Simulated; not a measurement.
# Cd2Cr4S8, PBE: a self-consistent calculation at fixed positions

Program: an electronic-structure code (development build), plane waves with its own PAW datasets. The cell is disordered. It was generated, and needn't be a real material.

## Input

Lengths are in Å, energies in eV and positions fractional. Keys for the starting density, mixing and convergence are left out.

```yaml
crystal:
  lattice:
    - [6.348908, -4.016168, 0.875544]
    - [0.994062, 5.814155, -0.408528]
    - [-0.113783, 0.448219, 7.115549]
  atoms:
    - { symbol: Cd, position: [0.987046, 0.150941, 0.183833] }
    - { symbol: Cd, position: [0.151994, 0.900325, 0.701422] }
    - { symbol: Cr, position: [0.456861, 0.759658, 0.283166] }
    - { symbol: Cr, position: [0.731985, 0.114793, 0.545456] }
    - { symbol: Cr, position: [0.828225, 0.679895, 0.426156] }
    - { symbol: Cr, position: [0.815352, 0.655812, 0.990347] }
    - { symbol: S, position: [0.65543, 0.001526, 0.931218] }
    - { symbol: S, position: [0.374918, 0.329411, 0.49145] }
    - { symbol: S, position: [0.526067, 0.303794, 0.79744] }
    - { symbol: S, position: [0.105056, 0.487119, 0.477231] }
    - { symbol: S, position: [0.434547, 0.697505, 0.706085] }
    - { symbol: S, position: [0.175971, 0.632524, 0.021021] }
    - { symbol: S, position: [0.019533, 0.275963, 0.79966] }
    - { symbol: S, position: [0.600333, 0.266642, 0.23226] }
kpoints:
  mp_grid: { grid: [3, 4, 3], shift: [0.5, 0.5, 0.0] }
magnetization:
  spin_polarized: false
scf:
  occupations: { method: fermi_dirac }
  lower_state_search: "off"
hamiltonian:
  pseudopotentials: { kind: paw }
  xc: pbe
basis:
  ecutwfc: 420
```

## Result

- Free energy: -37222.7462 eV per cell, -2658.7676 eV per atom (its zero depends on the PAW datasets)
- Energy extrapolated to zero smearing: -37222.2929 eV per cell
- Valence electrons: 144
- k-points at the start of the run: 18
- Spin: not polarised

Electrons near each atom are the smooth valence density's integral over a sphere (radii in Å: Cd 1.40, Cr 1.40, S 1.32). The spheres may overlap, only waves up to 11 Å⁻¹ are summed, and the values aren't ionic charges.

| Atom | Electrons |
|---|---|
| Cd 1 | 18.61 |
| Cd 2 | 18.61 |
| Cr 3 | 12.70 |
| Cr 4 | 12.79 |
| Cr 5 | 12.70 |
| Cr 6 | 12.71 |
| S 7 | 5.10 |
| S 8 | 5.13 |
| S 9 | 5.09 |
| S 10 | 5.17 |
| S 11 | 5.08 |
| S 12 | 5.10 |
| S 13 | 5.11 |
| S 14 | 5.09 |

Long-wave Fourier components of the smooth valence density, as its integral over the cell times exp(-iG·r), in electrons:

| h k l | d, Å | Re | Im |
|---|---|---|---|
| 0 0 1 | 7.112 | -9.88 | -3.06 |
| 1 0 0 | 6.950 | 17.3 | 12.9 |
| 0 1 0 | 5.446 | 12.6 | 11.0 |
| 1 -1 0 | 5.435 | 1.49 | 4.74 |
| 1 0 1 | 5.156 | 21.2 | 1.98 |
| 1 0 -1 | 4.805 | -6.22 | 1.04 |
| 1 -1 1 | 4.397 | 30.2 | -6.59 |
| 0 1 1 | 4.363 | -7.94 | 7.09 |
| 0 1 -1 | 4.286 | 0.08 | -7.53 |
| 1 -1 -1 | 4.244 | -19.1 | 7.87 |
| 1 1 0 | 3.652 | 12.2 | -8.38 |
| 2 -1 0 | 3.642 | 14.1 | -1.78 |
| 0 0 2 | 3.556 | -6.27 | -7.18 |
| 2 0 0 | 3.475 | 2.82 | -0.55 |

This state isn't known to be the ground state.
